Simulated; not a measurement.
# LaTl, PBE: a self-consistent calculation at fixed positions

Program: an electronic-structure code (development build), plane waves with its own PAW datasets. The cell is a known structure type with other elements put in, at an estimated volume. It was generated, and needn't be a real material.

## Input

Lengths are in Å, energies in eV and positions fractional. Keys for the starting density, mixing and convergence are left out.

```yaml
crystal:
  lattice:
    - [3.876511, 0.0, 0.0]
    - [0.0, 3.876511, 0.0]
    - [0.0, 0.0, 3.876511]
  atoms:
    - { symbol: La, position: [0.5, 0.5, 0.5] }
    - { symbol: Tl, position: [0.0, 0.0, 0.0] }
kpoints:
  mp_grid: { grid: [5, 5, 5], shift: [0.0, 0.0, 0.0] }
magnetization:
  spin_polarized: false
scf:
  occupations: { method: fermi_dirac }
  lower_state_search: "off"
hamiltonian:
  pseudopotentials: { kind: paw }
  xc: pbe
basis:
  ecutwfc: 420
```

## Result

- Free energy: -17695.0464 eV per cell, -8847.5232 eV per atom (its zero depends on the PAW datasets)
- Energy extrapolated to zero smearing: -17695.0185 eV per cell
- Valence electrons: 24
- k-points at the start of the run: 10
- Spin: not polarised

Electrons near each atom are the smooth valence density's integral over a sphere (radii in Å: La 1.40, Tl 1.40). The spheres may overlap, only waves up to 11 Å⁻¹ are summed, and the values aren't ionic charges.

| Atom | Electrons |
|---|---|
| La 1 | 8.25 |
| Tl 2 | 11.42 |

Long-wave Fourier components of the smooth valence density, as its integral over the cell times exp(-iG·r), in electrons:

| h k l | d, Å | Re | Im |
|---|---|---|---|
| 0 0 1 | 3.877 | 3.02 | 0.00 |
| 0 1 0 | 3.877 | 3.02 | 0.00 |
| 1 0 0 | 3.877 | 3.02 | 0.00 |
| 0 1 1 | 2.741 | 9.53 | 0.00 |
| 0 1 -1 | 2.741 | 9.53 | 0.00 |
| 1 0 1 | 2.741 | 9.53 | 0.00 |
| 1 0 -1 | 2.741 | 9.53 | 0.00 |
| 1 1 0 | 2.741 | 9.53 | 0.00 |
| 1 -1 0 | 2.741 | 9.53 | 0.00 |
| 1 1 1 | 2.238 | 2.43 | 0.00 |
| 1 1 -1 | 2.238 | 2.43 | 0.00 |
| 1 -1 1 | 2.238 | 2.43 | 0.00 |
| 1 -1 -1 | 2.238 | 2.43 | 0.00 |
| 0 0 2 | 1.938 | 4.82 | 0.00 |

This state isn't known to be the ground state.
